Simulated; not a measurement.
# Os2, LDA: a self-consistent calculation at fixed positions

Program: an electronic-structure code (development build), plane waves with its own PAW datasets. The cell matches entry 1008870 of the Crystallography Open Database, at 1.037 times its volume per atom.

## Input

Lengths are in Å, energies in eV and positions fractional. Keys for the starting density, mixing and convergence are left out.

```yaml
crystal:
  lattice:
    - [2.75681539, 0.0, 0.0]
    - [-1.37840769, 2.38746892, 0.0]
    - [0.0, 0.0, 4.34674086]
  atoms:
    - { symbol: Os, position: [0.3333, 0.6667, 0.25], spin: 2, spin_axis: [-0.51419, -0.84773, -0.1302] }
    - { symbol: Os, position: [0.6666, 0.3333, 0.75], spin: 2, spin_axis: [-0.08007, -0.11823, -0.98975] }
kpoints:
  mp_grid: { grid: [7, 7, 4], shift: [0.0, 0.0, 0.5] }
magnetization:
  noncollinear: true
  spin_orbit: false
scf:
  occupations: { method: fermi_dirac, width: 0.0278 }
hamiltonian:
  pseudopotentials: { kind: paw }
  xc: lda
basis:
  ecutwfc: 420
```

## Result

- Free energy: -22236.8180 eV per cell, -11118.4090 eV per atom (its zero depends on the PAW datasets)
- Energy extrapolated to zero smearing: -22236.8129 eV per cell
- Valence electrons: 32
- k-points at the start of the run: 32
- Spin: spinor wavefunctions, with every site's spin moment under 0.01 μB

Electrons near each atom are the smooth valence density's integral over a sphere (radii in Å: Os 1.40). The spheres may overlap, only waves up to 11 Å⁻¹ are summed, and the values aren't ionic charges.

| Atom | Electrons |
|---|---|
| Os 1 | 15.14 |
| Os 2 | 15.14 |

Long-wave Fourier components of the smooth valence density, as its integral over the cell times exp(-iG·r), in electrons:

| h k l | d, Å | Re | Im |
|---|---|---|---|
| 1 0 0 | 2.388 | -6.79 | 0.00 |
| 1 -1 0 | 2.388 | -6.79 | 0.00 |
| 0 1 0 | 2.388 | -6.79 | 0.00 |
| 0 0 2 | 2.173 | -11.7 | 0.00 |
| 1 0 1 | 2.093 | -9.51 | 0.00 |
| 1 0 -1 | 2.093 | 9.51 | 0.00 |
| 1 -1 1 | 2.093 | 9.51 | 0.00 |
| 1 -1 -1 | 2.093 | -9.51 | 0.00 |
| 0 1 1 | 2.093 | 9.51 | 0.00 |
| 0 1 -1 | 2.093 | -9.51 | 0.00 |
| 1 0 2 | 1.607 | 3.11 | 0.00 |
| 1 0 -2 | 1.607 | 3.11 | 0.00 |
| 1 -1 2 | 1.607 | 3.11 | 0.00 |
| 1 -1 -2 | 1.607 | 3.11 | 0.00 |

This state isn't known to be the ground state.
